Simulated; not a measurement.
# CCo2Al9, r2SCAN: a self-consistent calculation at fixed positions

Program: an electronic-structure code (development build), plane waves with its own PAW datasets. The cell is a known structure type with other elements put in, then strained and with its atoms displaced. It was generated, and needn't be a real material.

## Input

Lengths are in Å, energies in eV and positions fractional. Keys for the starting density, mixing and convergence are left out.

```yaml
crystal:
  lattice:
    - [7.754809, -0.10362, -0.216086]
    - [-3.967142, 6.442419, 0.191057]
    - [-0.107095, 0.047508, 3.661584]
  atoms:
    - { symbol: C, position: [0.001344, 0.997838, 0.002455] }
    - { symbol: Co, position: [0.337745, 0.669544, 0.996586] }
    - { symbol: Co, position: [0.667545, 0.332469, 0.996248] }
    - { symbol: Al, position: [0.493848, 0.997262, 0.99896] }
    - { symbol: Al, position: [0.495937, 0.50337, 0.999392] }
    - { symbol: Al, position: [0.996388, 0.499173, 0.003181] }
    - { symbol: Al, position: [0.215691, 0.426581, 0.509374] }
    - { symbol: Al, position: [0.78639, 0.213489, 0.511846] }
    - { symbol: Al, position: [0.570929, 0.781636, 0.500605] }
    - { symbol: Al, position: [0.790141, 0.576508, 0.491723] }
    - { symbol: Al, position: [0.213336, 0.78616, 0.501379] }
    - { symbol: Al, position: [0.42849, 0.2115, 0.496642] }
kpoints:
  mp_grid: { grid: [3, 3, 5], shift: [0.0, 0.0, 0.0] }
magnetization:
  spin_polarized: false
scf:
  occupations: { method: tetrahedron }
  lower_state_search: "off"
hamiltonian:
  pseudopotentials: { kind: paw }
  xc: r2scan
basis:
  ecutwfc: 500
```

## Result

- Free energy: -15372.4623 eV per cell, -1281.0385 eV per atom (its zero depends on the PAW datasets)
- Valence electrons: 65
- k-points at the start of the run: 23
- Spin: not polarised

Electrons near each atom are the smooth valence density's integral over a sphere (radii in Å: C 1.06, Co 1.39, Al 1.40). The spheres may overlap, only waves up to 11 Å⁻¹ are summed, and the values aren't ionic charges.

| Atom | Electrons |
|---|---|
| C 1 | 2.93 |
| Co 2 | 17.81 |
| Co 3 | 17.74 |
| Al 4 | 2.97 |
| Al 5 | 2.71 |
| Al 6 | 2.77 |
| Al 7 | 2.37 |
| Al 8 | 2.38 |
| Al 9 | 2.42 |
| Al 10 | 2.35 |
| Al 11 | 2.42 |
| Al 12 | 2.38 |

Long-wave Fourier components of the smooth valence density, as its integral over the cell times exp(-iG·r), in electrons:

| h k l | d, Å | Re | Im |
|---|---|---|---|
| 1 -1 0 | 6.700 | -16.5 | 0.08 |
| 1 0 0 | 6.546 | -16.8 | 0.12 |
| 0 1 0 | 6.387 | -16.0 | 0.28 |
| 2 -1 0 | 3.872 | 29.6 | -0.96 |
| 1 -2 0 | 3.773 | 29.4 | -0.37 |
| 1 1 0 | 3.691 | 29.2 | -0.72 |
| 0 0 1 | 3.656 | 27.7 | 0.66 |
| 2 -2 0 | 3.350 | -10.3 | 0.42 |
| 1 -1 -1 | 3.297 | -10.9 | 0.51 |
| 2 0 0 | 3.273 | -9.71 | 0.60 |
| 1 0 -1 | 3.241 | -11.1 | 0.54 |
| 0 1 1 | 3.208 | -10.5 | -0.20 |
| 0 2 0 | 3.194 | -10.8 | 0.16 |
| 1 0 1 | 3.146 | -11.0 | -0.15 |

This state isn't known to be the ground state.
